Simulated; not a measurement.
# C8H8, a composed functional: a self-consistent calculation at fixed positions

Program: an electronic-structure code (development build), plane waves with its own PAW datasets. The cell matches entry 7230076 of the Crystallography Open Database, at 1.030 times its volume per atom.

## Input

Lengths are in Å, energies in eV and positions fractional. Keys for the starting density, mixing and convergence are left out.

```yaml
crystal:
  lattice:
    - [4.137543, 2.388813, 2.711102]
    - [-4.137543, 2.388813, 2.711102]
    - [0.0, -4.777626, 2.711102]
  atoms:
    - { symbol: C, position: [0.4285, 0.4285, 0.4285] }
    - { symbol: C, position: [0.5715, 0.5715, 0.5715] }
    - { symbol: C, position: [0.0, 0.8317, 0.1683] }
    - { symbol: C, position: [0.1683, 0.0, 0.8317] }
    - { symbol: C, position: [0.8317, 0.1683, 0.0] }
    - { symbol: C, position: [0.0, 0.1683, 0.8317] }
    - { symbol: C, position: [0.8317, 0.0, 0.1683] }
    - { symbol: C, position: [0.1683, 0.8317, 0.0] }
    - { symbol: H, position: [0.0, 0.704, 0.296] }
    - { symbol: H, position: [0.296, 0.0, 0.704] }
    - { symbol: H, position: [0.704, 0.296, 0.0] }
    - { symbol: H, position: [0.0, 0.296, 0.704] }
    - { symbol: H, position: [0.704, 0.0, 0.296] }
    - { symbol: H, position: [0.296, 0.704, 0.0] }
    - { symbol: H, position: [0.307, 0.307, 0.307] }
    - { symbol: H, position: [0.693, 0.693, 0.693] }
kpoints:
  mp_grid: { grid: [4, 4, 4], shift: [0.0, 0.0, 0.0] }
magnetization:
  spin_polarized: false
scf:
  occupations: { method: fermi_dirac }
  lower_state_search: "off"
hamiltonian:
  pseudopotentials: { kind: paw }
  xc: { exchange: r2scan, correlation: pbesol }
basis:
  ecutwfc: 500
```

## Result

- Free energy: -2147.5529 eV per cell, -134.2221 eV per atom (its zero depends on the PAW datasets)
- Energy extrapolated to zero smearing: -2147.5529 eV per cell
- Valence electrons: 40
- k-points at the start of the run: 13
- Spin: not polarised

Electrons near each atom are the smooth valence density's integral over a sphere (radii in Å: C 1.06, H 0.66). The spheres may overlap, only waves up to 11 Å⁻¹ are summed, and the values aren't ionic charges.

| Atom | Electrons |
|---|---|
| C 1 | 4.72 |
| C 2 | 4.72 |
| C 3 | 4.75 |
| C 4 | 4.75 |
| C 5 | 4.75 |
| C 6 | 4.75 |
| C 7 | 4.75 |
| C 8 | 4.75 |
| H 9 | 0.92 |
| H 10 | 0.92 |
| H 11 | 0.92 |
| H 12 | 0.92 |
| H 13 | 0.92 |
| H 14 | 0.92 |
| H 15 | 0.97 |
| H 16 | 0.97 |

Long-wave Fourier components of the smooth valence density, as the integral over the cell of the density times exp(-iG·r), in electrons:

| h k l | d, Å | Re | Im |
|---|---|---|---|
| 0 1 0 | 5.377 | 7.38 | 0.00 |
| 1 0 0 | 5.377 | 7.38 | 0.00 |
| 0 0 1 | 5.377 | 7.38 | 0.00 |
| 0 1 -1 | 4.138 | 8.10 | 0.00 |
| 1 0 -1 | 4.138 | 8.10 | 0.00 |
| 1 -1 0 | 4.138 | 8.10 | 0.00 |
| 0 1 1 | 3.537 | 13.9 | 0.00 |
| 1 0 1 | 3.537 | 13.9 | 0.00 |
| 1 1 0 | 3.537 | 13.9 | 0.00 |
| 1 1 -1 | 3.279 | -6.35 | 0.00 |
| 1 -1 1 | 3.279 | -6.35 | 0.00 |
| 1 -1 -1 | 3.279 | -6.35 | 0.00 |
| 1 1 1 | 2.711 | 15.9 | 0.00 |
| 0 2 0 | 2.688 | 0.74 | 0.00 |

This state isn't known to be the ground state.
